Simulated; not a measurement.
# LaSiAl2Ru2, PBE: a self-consistent calculation at fixed positions

Program: an electronic-structure code (development build), plane waves with its own PAW datasets. The cell is a known structure type with other elements put in, then strained and with its atoms displaced. It was generated, and needn't be a real material.

## Input

Lengths are in Å, energies in eV and positions fractional. Keys for the starting density, mixing and convergence are left out.

```yaml
crystal:
  lattice:
    - [4.439284, 0.008439, -0.010754]
    - [0.008439, 4.346752, 0.008111]
    - [-0.014459, 0.010906, 5.779051]
  atoms:
    - { symbol: La, position: [0.991699, 0.994503, 0.490639] }
    - { symbol: Si, position: [0.953708, 0.019393, 0.994548] }
    - { symbol: Al, position: [0.437243, 0.468037, 0.22701] }
    - { symbol: Al, position: [0.51693, 0.493344, 0.728888] }
    - { symbol: Ru, position: [0.011605, 0.489732, 0.042128] }
    - { symbol: Ru, position: [0.503828, 0.051419, 0.976862] }
kpoints:
  mp_grid: { grid: [4, 4, 3], shift: [0.0, 0.0, 0.0] }
magnetization:
  spin_polarized: false
scf:
  occupations: { method: fermi_dirac }
  lower_state_search: "off"
hamiltonian:
  pseudopotentials: { kind: paw }
  xc: pbe
basis:
  ecutwfc: 420
```

## Result

- Free energy: -19718.9988 eV per cell, -3286.4998 eV per atom (its zero depends on the PAW datasets)
- Energy extrapolated to zero smearing: -19718.9377 eV per cell
- Valence electrons: 53
- k-points at the start of the run: 26
- Spin: not polarised

Electrons near each atom are the smooth valence density's integral over a sphere (radii in Å: La 1.40, Si 1.40, Al 1.40, Ru 1.40). The spheres may overlap, only waves up to 11 Å⁻¹ are summed, and the values aren't ionic charges.

| Atom | Electrons |
|---|---|
| La 1 | 8.23 |
| Si 2 | 4.99 |
| Al 3 | 2.67 |
| Al 4 | 2.16 |
| Ru 5 | 15.67 |
| Ru 6 | 15.68 |

Long-wave Fourier components of the smooth valence density, as its integral over the cell times exp(-iG·r), in electrons:

| h k l | d, Å | Re | Im |
|---|---|---|---|
| 0 0 1 | 5.779 | 22.0 | -2.02 |
| 1 0 0 | 4.439 | 6.00 | -0.02 |
| 0 1 0 | 4.347 | 5.31 | -5.24 |
| 1 0 -1 | 3.529 | -3.12 | 4.50 |
| 1 0 1 | 3.512 | -4.54 | -5.23 |
| 0 1 1 | 3.480 | -3.52 | -0.40 |
| 0 1 -1 | 3.467 | -3.91 | -8.78 |
| 1 1 0 | 3.112 | -13.1 | 4.52 |
| 1 -1 0 | 3.100 | -13.1 | -0.91 |
| 0 0 2 | 2.889 | 20.7 | -1.80 |
| 1 1 -1 | 2.741 | -19.1 | 2.05 |
| 1 1 1 | 2.739 | -19.5 | 4.07 |
| 1 -1 -1 | 2.739 | -20.3 | -1.94 |
| 1 -1 1 | 2.725 | -18.5 | -0.14 |

This state isn't known to be the ground state.
